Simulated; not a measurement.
# La2Fe2As2O2, BLYP: a self-consistent calculation at fixed positions

Program: an electronic-structure code (development build), plane waves with its own PAW datasets. The cell is strained, with displaced atoms. It was generated, and needn't be a real material.

## Input

Lengths are in Å, energies in eV and positions fractional. Keys for the starting density, mixing and convergence are left out.

```yaml
crystal:
  lattice:
    - [4.127202, -0.001975, -0.000538]
    - [-0.001975, 4.110033, 0.000236]
    - [-0.001166, 0.000511, 8.922999]
  atoms:
    - { symbol: La, position: [0.24499, 0.260901, 0.145303] }
    - { symbol: La, position: [0.756579, 0.750029, 0.85781] }
    - { symbol: Fe, position: [0.744795, 0.238028, 0.500622] }
    - { symbol: Fe, position: [0.262549, 0.754196, 0.500179] }
    - { symbol: As, position: [0.24629, 0.249945, 0.652655] }
    - { symbol: As, position: [0.739189, 0.744543, 0.347261] }
    - { symbol: O, position: [0.73723, 0.254482, 0.005219] }
    - { symbol: O, position: [0.239216, 0.754439, 0.000549] }
kpoints:
  mp_grid: { grid: [4, 5, 2], shift: [0.5, 0.0, 0.5] }
magnetization:
  spin_polarized: false
scf:
  occupations: { method: fermi_dirac }
  lower_state_search: "off"
hamiltonian:
  pseudopotentials: { kind: paw }
  xc: blyp
basis:
  ecutwfc: 420
```

## Result

- Free energy: -32396.0093 eV per cell, -4049.5012 eV per atom (its zero depends on the PAW datasets)
- Energy extrapolated to zero smearing: -32395.9221 eV per cell
- Valence electrons: 96
- k-points at the start of the run: 20
- Spin: not polarised

Electrons near each atom are the smooth valence density's integral over a sphere (radii in Å: La 1.40, Fe 1.40, As 1.40, O 0.95). The spheres may overlap, only waves up to 11 Å⁻¹ are summed, and the values aren't ionic charges.

| Atom | Electrons |
|---|---|
| La 1 | 8.21 |
| La 2 | 8.20 |
| Fe 3 | 15.66 |
| Fe 4 | 15.66 |
| As 5 | 14.25 |
| As 6 | 14.25 |
| O 7 | 5.69 |
| O 8 | 5.69 |

Long-wave Fourier components of the smooth valence density, as its integral over the cell times exp(-iG·r), in electrons:

| h k l | d, Å | Re | Im |
|---|---|---|---|
| 0 0 1 | 8.923 | -23.4 | -0.26 |
| 0 0 2 | 4.462 | 26.6 | -0.48 |
| 1 0 0 | 4.127 | -1.64 | 0.00 |
| 0 1 0 | 4.110 | 0.52 | 0.04 |
| 1 0 -1 | 3.746 | -8.30 | -0.84 |
| 1 0 1 | 3.745 | 12.1 | 0.96 |
| 0 1 1 | 3.733 | 8.69 | 0.71 |
| 0 1 -1 | 3.733 | -11.3 | -0.57 |
| 1 0 -2 | 3.030 | 25.4 | 0.98 |
| 1 0 2 | 3.029 | -28.0 | -0.63 |
| 0 1 2 | 3.023 | -25.9 | 0.13 |
| 0 1 -2 | 3.023 | 28.7 | 0.25 |
| 0 0 3 | 2.974 | -1.48 | -0.10 |
| 1 -1 0 | 2.914 | -4.01 | 0.95 |

This state isn't known to be the ground state.
